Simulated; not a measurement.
# S8Ba4Cd4, r2SCAN: a self-consistent calculation at fixed positions

Program: an electronic-structure code (development build), plane waves with its own PAW datasets. The cell is strained, with displaced atoms. It was generated, and needn't be a real material.

## Input

Lengths are in Å, energies in eV and positions fractional. Keys for the starting density, mixing and convergence are left out.

```yaml
crystal:
  lattice:
    - [7.193987, -0.012622, 0.012021]
    - [-0.007226, 4.125339, 0.000977]
    - [0.02299, 0.003265, 13.774734]
  atoms:
    - { symbol: S, position: [0.383069, 0.219707, 0.254875] }
    - { symbol: S, position: [0.100503, 0.80791, 0.745578] }
    - { symbol: S, position: [0.892962, 0.182667, 0.243495] }
    - { symbol: S, position: [0.602789, 0.770379, 0.735294] }
    - { symbol: Ba, position: [0.157186, 0.739109, 0.375446] }
    - { symbol: Ba, position: [0.402462, 0.312038, 0.851058] }
    - { symbol: Ba, position: [0.653995, 0.736276, 0.143822] }
    - { symbol: Ba, position: [0.830787, 0.269687, 0.642707] }
    - { symbol: S, position: [0.240181, 0.664104, 0.030965] }
    - { symbol: S, position: [0.246401, 0.278322, 0.522709] }
    - { symbol: S, position: [0.750692, 0.753535, 0.451481] }
    - { symbol: S, position: [0.733775, 0.237865, 0.978185] }
    - { symbol: Cd, position: [0.132, 0.345941, 0.112793] }
    - { symbol: Cd, position: [0.351936, 0.764647, 0.620928] }
    - { symbol: Cd, position: [0.66789, 0.292743, 0.401759] }
    - { symbol: Cd, position: [0.870565, 0.637239, 0.899968] }
kpoints:
  mp_grid: { grid: [3, 4, 2], shift: [0.0, 0.0, 0.5] }
magnetization:
  spin_polarized: false
scf:
  occupations: { method: fermi_dirac }
  lower_state_search: "off"
hamiltonian:
  pseudopotentials: { kind: paw }
  xc: r2scan
basis:
  ecutwfc: 500
```

## Result

- Free energy: -64196.7253 eV per cell, -4012.2953 eV per atom (its zero depends on the PAW datasets)
- Energy extrapolated to zero smearing: -64196.7250 eV per cell
- Valence electrons: 168
- k-points at the start of the run: 12
- Spin: not polarised

Electrons near each atom are the smooth valence density's integral over a sphere (radii in Å: S 1.32, Ba 1.40, Cd 1.40). The spheres may overlap, only waves up to 11 Å⁻¹ are summed, and the values aren't ionic charges.

| Atom | Electrons |
|---|---|
| S 1 | 5.35 |
| S 2 | 5.37 |
| S 3 | 5.40 |
| S 4 | 5.54 |
| Ba 5 | 7.40 |
| Ba 6 | 7.40 |
| Ba 7 | 7.39 |
| Ba 8 | 7.39 |
| S 9 | 6.06 |
| S 10 | 5.38 |
| S 11 | 5.67 |
| S 12 | 5.52 |
| Cd 13 | 19.28 |
| Cd 14 | 18.82 |
| Cd 15 | 19.01 |
| Cd 16 | 18.77 |

Long-wave Fourier components of the smooth valence density, as the integral over the cell of the density times exp(-iG·r), in electrons:

| h k l | d, Å | Re | Im |
|---|---|---|---|
| 0 0 1 | 13.775 | -1.07 | 0.44 |
| 1 0 0 | 7.194 | 2.42 | 2.96 |
| 0 0 2 | 6.887 | 7.68 | -2.07 |
| 1 0 1 | 6.385 | 24.7 | -4.71 |
| 1 0 -1 | 6.368 | 21.2 | 4.82 |
| 1 0 2 | 4.983 | -34.6 | 5.05 |
| 1 0 -2 | 4.967 | 41.5 | 3.60 |
| 0 0 3 | 4.592 | 2.51 | -5.95 |
| 0 1 0 | 4.125 | -23.7 | -0.46 |
| 0 1 1 | 3.952 | -45.7 | 1.20 |
| 0 1 -1 | 3.951 | 16.7 | -1.86 |
| 1 0 3 | 3.876 | -6.82 | -0.38 |
| 1 0 -3 | 3.865 | -8.48 | -0.81 |
| 2 0 0 | 3.597 | -29.0 | 0.18 |

This state isn't known to be the ground state.
